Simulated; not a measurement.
# W6B6Co2, r2SCAN: a self-consistent calculation at fixed positions

Program: an electronic-structure code (development build), plane waves with its own PAW datasets. The cell is strained, with displaced atoms. It was generated, and needn't be a real material.

## Input

Lengths are in Å, energies in eV and positions fractional. Keys for the starting density, mixing and convergence are left out.

```yaml
crystal:
  lattice:
    - [3.205554, 0.014618, 0.052624]
    - [1.583378, -4.249936, -0.002204]
    - [-0.177924, -0.072649, -10.915984]
  atoms:
    - { symbol: W, position: [0.224788, 0.568118, 0.896643] }
    - { symbol: W, position: [0.859702, 0.403769, 0.38442] }
    - { symbol: W, position: [0.755454, 0.442104, 0.096349] }
    - { symbol: W, position: [0.232688, 0.578309, 0.612671] }
    - { symbol: B, position: [0.895423, 0.165777, 0.869382] }
    - { symbol: B, position: [0.131473, 0.778663, 0.391257] }
    - { symbol: B, position: [0.062302, 0.820096, 0.123013] }
    - { symbol: B, position: [0.884649, 0.177221, 0.613326] }
    - { symbol: W, position: [0.429407, 0.004217, 0.746995] }
    - { symbol: W, position: [0.494197, 0.060634, 0.243384] }
    - { symbol: B, position: [0.817977, 0.399008, 0.758637] }
    - { symbol: B, position: [0.16975, 0.564744, 0.265738] }
    - { symbol: Co, position: [0.554703, 0.001877, 0.003795] }
    - { symbol: Co, position: [0.535717, 0.978681, 0.493639] }
kpoints:
  mp_grid: { grid: [6, 4, 2], shift: [0.5, 0.5, 0.0] }
magnetization:
  spin_polarized: false
scf:
  occupations: { method: fermi_dirac }
  lower_state_search: "off"
hamiltonian:
  pseudopotentials: { kind: paw }
  xc: r2scan
basis:
  ecutwfc: 500
```

## Result

- Free energy: -73587.4912 eV per cell, -5256.2494 eV per atom (its zero depends on the PAW datasets)
- Energy extrapolated to zero smearing: -73587.3950 eV per cell
- Valence electrons: 136
- k-points at the start of the run: 24
- Spin: not polarised

Electrons near each atom are the smooth valence density's integral over a sphere (radii in Å: W 1.40, B 1.15, Co 1.39). The spheres may overlap, only waves up to 11 Å⁻¹ are summed, and the values aren't ionic charges.

| Atom | Electrons |
|---|---|
| W 1 | 12.69 |
| W 2 | 12.96 |
| W 3 | 12.74 |
| W 4 | 12.66 |
| B 5 | 3.51 |
| B 6 | 3.30 |
| B 7 | 3.22 |
| B 8 | 3.23 |
| W 9 | 12.99 |
| W 10 | 12.86 |
| B 11 | 3.64 |
| B 12 | 3.70 |
| Co 13 | 17.47 |
| Co 14 | 17.38 |

Long-wave Fourier components of the smooth valence density, as its integral over the cell times exp(-iG·r), in electrons:

| h k l | d, Å | Re | Im |
|---|---|---|---|
| 0 0 1 | 10.911 | 1.28 | -0.59 |
| 0 0 2 | 5.455 | 14.3 | 0.19 |
| 0 1 0 | 4.257 | 12.4 | -2.78 |
| 0 1 1 | 3.983 | -8.65 | -1.36 |
| 0 1 -1 | 3.948 | 6.17 | -1.50 |
| 0 0 3 | 3.637 | 3.24 | -3.14 |
| 0 1 2 | 3.378 | 8.75 | 4.67 |
| 0 1 -2 | 3.335 | 5.00 | 6.38 |
| 1 0 0 | 3.008 | -25.8 | 2.37 |
| 1 1 0 | 2.990 | -26.7 | 5.33 |
| 1 0 -1 | 2.926 | -17.6 | 4.19 |
| 1 1 -1 | 2.903 | 9.13 | -0.22 |
| 1 0 1 | 2.874 | 12.3 | 2.85 |
| 1 1 1 | 2.865 | -4.65 | 7.19 |

This state isn't known to be the ground state.
